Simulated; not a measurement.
# InAg2Y, a composed functional: a self-consistent calculation at fixed positions

Program: an electronic-structure code (development build), plane waves with its own PAW datasets. The cell is a known structure type with other elements put in, then strained and with its atoms displaced. It was generated, and needn't be a real material.

## Input

Lengths are in Å, energies in eV and positions fractional. Keys for the starting density, mixing and convergence are left out.

```yaml
crystal:
  lattice:
    - [-0.11074, 3.5447, 3.701052]
    - [3.530322, 0.002998, 3.587313]
    - [3.521299, 3.421938, 0.012022]
  atoms:
    - { symbol: In, position: [0.981484, 0.06183, 0.987135] }
    - { symbol: Ag, position: [0.239206, 0.296807, 0.216371] }
    - { symbol: Ag, position: [0.71157, 0.774076, 0.790579] }
    - { symbol: "Y", position: [0.463336, 0.516367, 0.553165] }
kpoints:
  mp_grid: { grid: [3, 3, 3], shift: [0, 0, 0] }
magnetization:
  spin_polarized: false
scf:
  occupations: { method: fermi_dirac }
hamiltonian:
  pseudopotentials: { kind: paw }
  xc: { preset: r2scan0, exx: 0.283 }
basis:
  ecutwfc: 500
```

## Result

The hybrid ran on the mesh above. Its free energy and density were then corrected to a 4×5×5 mesh, by adding the change that an r2SCAN run showed between the two meshes.

- Free energy: -24678.7612 eV per cell, -6169.6903 eV per atom (its zero depends on the PAW datasets)
- Valence electrons: 62
- k-points at the start of the run: 14
- Spin: not polarised

Electrons near each atom are the smooth valence density's integral over a sphere (radii in Å: In 1.40, Ag 1.40, Y 1.40). The spheres may overlap, only waves up to 11 Å⁻¹ are summed, and the values aren't ionic charges.

| Atom | Electrons |
|---|---|
| In 1 | 11.42 |
| Ag 2 | 18.14 |
| Ag 3 | 18.11 |
| Y 4 | 8.75 |

Long-wave Fourier components of the smooth valence density, as the integral over the cell of the density times exp(-iG·r), in electrons:

| h k l | d, Å | Re | Im |
|---|---|---|---|
| 1 0 0 | 4.251 | 0.03 | -0.92 |
| 1 1 1 | 4.079 | 0.28 | -0.18 |
| 0 1 0 | 4.076 | -0.20 | -2.40 |
| 0 0 1 | 4.057 | 9.89 | 2.90 |
| 1 1 0 | 3.635 | -13.5 | 0.38 |
| 0 1 1 | 3.579 | -13.3 | 1.51 |
| 1 0 1 | 3.479 | -13.0 | -2.63 |
| 1 0 -1 | 2.586 | 31.0 | 6.20 |
| 2 1 1 | 2.558 | 32.7 | 1.07 |
| 1 -1 0 | 2.537 | 29.9 | 12.5 |
| 1 2 1 | 2.516 | 29.9 | -11.4 |
| 0 1 -1 | 2.471 | 29.4 | -5.98 |
| 1 1 2 | 2.454 | 29.7 | -4.97 |
| 2 1 0 | 2.226 | 6.79 | -1.68 |

This state isn't known to be the ground state.
